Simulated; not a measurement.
# CaAl2Ga2, a composed functional: a self-consistent calculation at fixed positions

Program: an electronic-structure code (development build), plane waves with its own PAW datasets. The cell is a known structure type with other elements put in, at an estimated volume. It was generated, and needn't be a real material.

## Input

Lengths are in Å, energies in eV and positions fractional. Keys for the starting density, mixing and convergence are left out.

```yaml
crystal:
  lattice:
    - [4.242083, 0.0, 0.0]
    - [-2.121041, 3.673756, 0.0]
    - [0.0, 0.0, 7.290441]
  atoms:
    - { symbol: Ca, position: [0.0, 0.0, 0.0] }
    - { symbol: Al, position: [0.3333, 0.6667, 0.6293] }
    - { symbol: Al, position: [0.6667, 0.3333, 0.3707] }
    - { symbol: Ga, position: [0.3333, 0.6667, 0.26217] }
    - { symbol: Ga, position: [0.6667, 0.3333, 0.73783] }
kpoints:
  mp_grid: { grid: [5, 5, 3], shift: [0.0, 0.0, 0.0] }
magnetization:
  spin_polarized: false
scf:
  occupations: { method: gaussian, width: 0.0917 }
  lower_state_search: "off"
hamiltonian:
  pseudopotentials: { kind: paw }
  xc: { exchange: rpbe, correlation: lyp }
basis:
  ecutwfc: 420
```

## Result

- Free energy: -10482.9796 eV per cell, -2096.5959 eV per atom (its zero depends on the PAW datasets)
- Energy extrapolated to zero smearing: -10482.9729 eV per cell
- Valence electrons: 42
- k-points at the start of the run: 24
- Spin: not polarised

Electrons near each atom are the smooth valence density's integral over a sphere (radii in Å: Ca 1.40, Al 1.40, Ga 1.40). The spheres may overlap, only waves up to 11 Å⁻¹ are summed, and the values aren't ionic charges.

| Atom | Electrons |
|---|---|
| Ca 1 | 8.44 |
| Al 2 | 2.07 |
| Al 3 | 2.07 |
| Ga 4 | 12.21 |
| Ga 5 | 12.21 |

Long-wave Fourier components of the smooth valence density, as its integral over the cell times exp(-iG·r), in electrons:

| h k l | d, Å | Re | Im |
|---|---|---|---|
| 0 0 1 | 7.290 | 3.76 | 0.00 |
| 1 0 0 | 3.674 | -4.60 | 0.00 |
| 0 1 0 | 3.674 | -4.60 | 0.00 |
| 1 -1 0 | 3.674 | -4.62 | 0.00 |
| 0 0 2 | 3.645 | -13.6 | 0.00 |
| 1 0 1 | 3.281 | -8.44 | 0.00 |
| 1 0 -1 | 3.281 | 22.8 | 0.00 |
| 0 1 1 | 3.281 | 22.8 | 0.00 |
| 0 1 -1 | 3.281 | -8.44 | 0.00 |
| 1 -1 1 | 3.281 | 22.8 | 0.00 |
| 1 -1 -1 | 3.281 | -8.43 | 0.00 |
| 1 0 2 | 2.588 | 15.0 | 0.00 |
| 1 0 -2 | 2.588 | 11.3 | 0.00 |
| 0 1 2 | 2.588 | 11.3 | 0.00 |

This state isn't known to be the ground state.
